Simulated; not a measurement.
# As4Ti4, r2SCAN with spin-orbit coupling: a self-consistent calculation at fixed positions

Program: an electronic-structure code (development build), plane waves with its own PAW datasets. The cell matches entry 1528330 of the Crystallography Open Database, at 1.014 times its volume per atom.

## Input

Lengths are in Å, energies in eV and positions fractional. Keys for the starting density, mixing and convergence are left out.

```yaml
crystal:
  lattice:
    - [1.833357, 3.175465, 0.0]
    - [-1.833357, 3.175465, 0.0]
    - [0.0, 0.0, 12.356323]
  atoms:
    - { symbol: As, position: [0.0, 0.0, 0.0] }
    - { symbol: As, position: [0.0, 0.0, 0.5] }
    - { symbol: As, position: [0.3333, 0.3334, 0.75] }
    - { symbol: As, position: [0.6666, 0.6667, 0.25] }
    - { symbol: Ti, position: [0.3333, 0.3334, 0.125] }
    - { symbol: Ti, position: [0.6666, 0.6667, 0.625] }
    - { symbol: Ti, position: [0.3333, 0.3334, 0.375] }
    - { symbol: Ti, position: [0.6667, 0.6667, 0.875] }
kpoints:
  mp_grid: { grid: [6, 6, 2], shift: [0.0, 0.0, 0.5] }
magnetization:
  noncollinear: true
  spin_orbit: true
scf:
  occupations: { method: cold, width: 0.0112 }
hamiltonian:
  pseudopotentials: { kind: paw_fr }
  xc: r2scan
basis:
  ecutwfc: 500
```

## Result

- Free energy: -29469.0048 eV per cell, -3683.6256 eV per atom (its zero depends on the PAW datasets)
- Energy extrapolated to zero smearing: -29469.0046 eV per cell
- Valence electrons: 108
- k-points at the start of the run: 36
- Spin: spinor wavefunctions, with every site's spin moment under 0.01 μB

Electrons near each atom are the smooth valence density's integral over a sphere (radii in Å: As 1.40, Ti 1.40). The spheres may overlap, only waves up to 11 Å⁻¹ are summed, and the values aren't ionic charges.

| Atom | Electrons |
|---|---|
| As 1 | 14.40 |
| As 2 | 14.40 |
| As 3 | 14.39 |
| As 4 | 14.39 |
| Ti 5 | 10.86 |
| Ti 6 | 10.86 |
| Ti 7 | 10.86 |
| Ti 8 | 10.86 |

Long-wave Fourier components of the smooth valence density, as its integral over the cell times exp(-iG·r), in electrons:

| h k l | d, Å | Re | Im |
|---|---|---|---|
| 0 0 2 | 6.178 | -0.05 | 0.00 |
| 0 1 0 | 3.175 | -4.67 | 0.01 |
| 1 0 0 | 3.175 | -4.67 | -0.01 |
| 1 1 0 | 3.175 | -4.66 | 0.00 |
| 0 0 4 | 3.089 | 11.7 | 0.00 |
| 0 1 1 | 3.075 | -0.35 | 0.00 |
| 0 1 -1 | 3.075 | 0.35 | 0.00 |
| 1 0 1 | 3.075 | -0.35 | 0.00 |
| 1 0 -1 | 3.075 | 0.35 | 0.00 |
| 1 1 1 | 3.075 | 0.34 | 0.00 |
| 1 1 -1 | 3.075 | -0.35 | 0.00 |
| 0 1 2 | 2.824 | 29.1 | 0.00 |
| 0 1 -2 | 2.824 | 29.1 | 0.00 |
| 1 0 2 | 2.824 | 29.1 | 0.01 |

This state isn't known to be the ground state.
